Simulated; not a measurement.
# Co2Ni4S8, PBE: a self-consistent calculation at fixed positions

Program: an electronic-structure code (development build), plane waves with its own PAW datasets. The cell is a known structure type with other elements put in, then strained and with its atoms displaced. It was generated, and needn't be a real material.

## Input

Lengths are in Å, energies in eV and positions fractional. Keys for the starting density, mixing and convergence are left out.

```yaml
crystal:
  lattice:
    - [-0.05735, 4.994384, 5.136193]
    - [4.926665, -0.049078, 5.127921]
    - [4.923447, 4.982895, -0.045861]
  atoms:
    - { symbol: Co, position: [0.004821, 0.016392, 0.995903] }
    - { symbol: Co, position: [0.238073, 0.216462, 0.278823] }
    - { symbol: Ni, position: [0.650687, 0.650529, 0.5762] }
    - { symbol: Ni, position: [0.117535, 0.620043, 0.641448] }
    - { symbol: Ni, position: [0.58399, 0.633026, 0.119707] }
    - { symbol: Ni, position: [0.583288, 0.140242, 0.634813] }
    - { symbol: S, position: [0.427541, 0.335685, 0.417754] }
    - { symbol: S, position: [0.404986, 0.85645, 0.889621] }
    - { symbol: S, position: [0.390953, 0.332219, 0.850822] }
    - { symbol: S, position: [0.896725, 0.397842, 0.861472] }
    - { symbol: S, position: [0.855207, 0.439236, 0.328965] }
    - { symbol: S, position: [0.821842, 0.840934, 0.922604] }
    - { symbol: S, position: [0.400611, 0.900392, 0.317083] }
    - { symbol: S, position: [0.86119, 0.881331, 0.39851] }
kpoints:
  mp_grid: { grid: [3, 3, 3], shift: [0.0, 0.0, 0.5] }
magnetization:
  spin_polarized: false
scf:
  occupations: { method: fermi_dirac }
  lower_state_search: "off"
hamiltonian:
  pseudopotentials: { kind: paw }
  xc: pbe
basis:
  ecutwfc: 420
```

## Result

- Free energy: -40826.4870 eV per cell, -2916.1776 eV per atom (its zero depends on the PAW datasets)
- Energy extrapolated to zero smearing: -40826.2750 eV per cell
- Valence electrons: 154
- k-points at the start of the run: 14
- Spin: not polarised

Electrons near each atom are the smooth valence density's integral over a sphere (radii in Å: Co 1.39, Ni 1.38, S 1.32). The spheres may overlap, only waves up to 11 Å⁻¹ are summed, and the values aren't ionic charges.

| Atom | Electrons |
|---|---|
| Co 1 | 16.44 |
| Co 2 | 16.90 |
| Ni 3 | 17.42 |
| Ni 4 | 17.39 |
| Ni 5 | 17.96 |
| Ni 6 | 18.38 |
| S 7 | 5.63 |
| S 8 | 5.41 |
| S 9 | 5.36 |
| S 10 | 5.25 |
| S 11 | 5.24 |
| S 12 | 5.17 |
| S 13 | 5.62 |
| S 14 | 5.24 |

Long-wave Fourier components of the smooth valence density, as its integral over the cell times exp(-iG·r), in electrons:

| h k l | d, Å | Re | Im |
|---|---|---|---|
| 1 0 0 | 5.848 | -13.2 | 6.96 |
| 0 1 0 | 5.835 | -3.76 | 8.31 |
| 0 0 1 | 5.828 | -9.64 | 5.69 |
| 1 1 1 | 5.759 | -10.1 | -17.8 |
| 1 1 0 | 5.155 | -12.4 | -5.53 |
| 1 0 1 | 5.013 | 4.09 | 0.96 |
| 0 1 1 | 4.953 | 6.39 | -1.12 |
| 0 1 -1 | 3.607 | 23.3 | 4.17 |
| 1 0 -1 | 3.591 | 23.9 | -4.43 |
| 2 1 1 | 3.580 | 25.4 | 15.2 |
| 1 2 1 | 3.553 | 25.7 | 7.02 |
| 1 -1 0 | 3.545 | 26.8 | -4.73 |
| 1 1 2 | 3.502 | 28.3 | -9.03 |
| 1 1 -1 | 3.101 | 50.2 | -24.8 |

This state isn't known to be the ground state.
